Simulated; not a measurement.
# Co2Br2O2, r2SCAN: a self-consistent calculation at fixed positions

Program: an electronic-structure code (development build), plane waves with its own PAW datasets. The cell is a known structure type with other elements put in, at an estimated volume. It was generated, and needn't be a real material.

## Input

Lengths are in Å, energies in eV and positions fractional. Keys for the starting density, mixing and convergence are left out.

```yaml
crystal:
  lattice:
    - [3.887068, 0.0, 0.0]
    - [0.0, 3.393472, 0.0]
    - [0.0, 0.0, 8.13405]
  atoms:
    - { symbol: Co, position: [0.0, 0.5, 0.1148] }
    - { symbol: Co, position: [0.5, 0.0, 0.8852] }
    - { symbol: Br, position: [0.0, 0.0, 0.3279] }
    - { symbol: Br, position: [0.5, 0.5, 0.6721] }
    - { symbol: O, position: [0.0, 0.0, 0.9542] }
    - { symbol: O, position: [0.5, 0.5, 0.0458] }
kpoints:
  mp_grid: { grid: [5, 5, 3], shift: [0.0, 0.5, 0.0] }
magnetization:
  spin_polarized: false
scf:
  occupations: { method: methfessel_paxton, width: 0.0132 }
  lower_state_search: "off"
hamiltonian:
  pseudopotentials: { kind: paw }
  xc: r2scan
basis:
  ecutwfc: 500
```

## Result

- Free energy: -16984.6708 eV per cell, -2830.7785 eV per atom (its zero depends on the PAW datasets)
- Energy extrapolated to zero smearing: -16984.6708 eV per cell
- Valence electrons: 60
- k-points at the start of the run: 18
- Spin: not polarised

Electrons near each atom are the smooth valence density's integral over a sphere (radii in Å: Co 1.39, Br 1.40, O 0.95). The spheres may overlap, only waves up to 11 Å⁻¹ are summed, and the values aren't ionic charges.

| Atom | Electrons |
|---|---|
| Co 1 | 16.58 |
| Co 2 | 16.58 |
| Br 3 | 6.09 |
| Br 4 | 6.09 |
| O 5 | 5.58 |
| O 6 | 5.58 |

Long-wave Fourier components of the smooth valence density, as its integral over the cell times exp(-iG·r), in electrons:

| h k l | d, Å | Re | Im |
|---|---|---|---|
| 0 0 1 | 8.134 | 29.4 | 0.00 |
| 0 0 2 | 4.067 | 7.23 | 0.00 |
| 1 0 1 | 3.507 | 0.00 | -21.2 |
| 1 0 -1 | 3.507 | 0.00 | 21.2 |
| 0 1 1 | 3.132 | 0.00 | 13.9 |
| 0 1 -1 | 3.132 | 0.00 | -13.9 |
| 1 0 2 | 2.810 | 0.00 | -15.3 |
| 1 0 -2 | 2.810 | 0.00 | 15.3 |
| 0 0 3 | 2.711 | -3.28 | 0.00 |
| 0 1 2 | 2.606 | 0.00 | 30.7 |
| 0 1 -2 | 2.606 | 0.00 | -30.7 |
| 1 1 0 | 2.556 | -11.0 | 0.00 |
| 1 -1 0 | 2.556 | -11.0 | 0.00 |
| 1 1 1 | 2.439 | -11.0 | 0.00 |

This state isn't known to be the ground state.
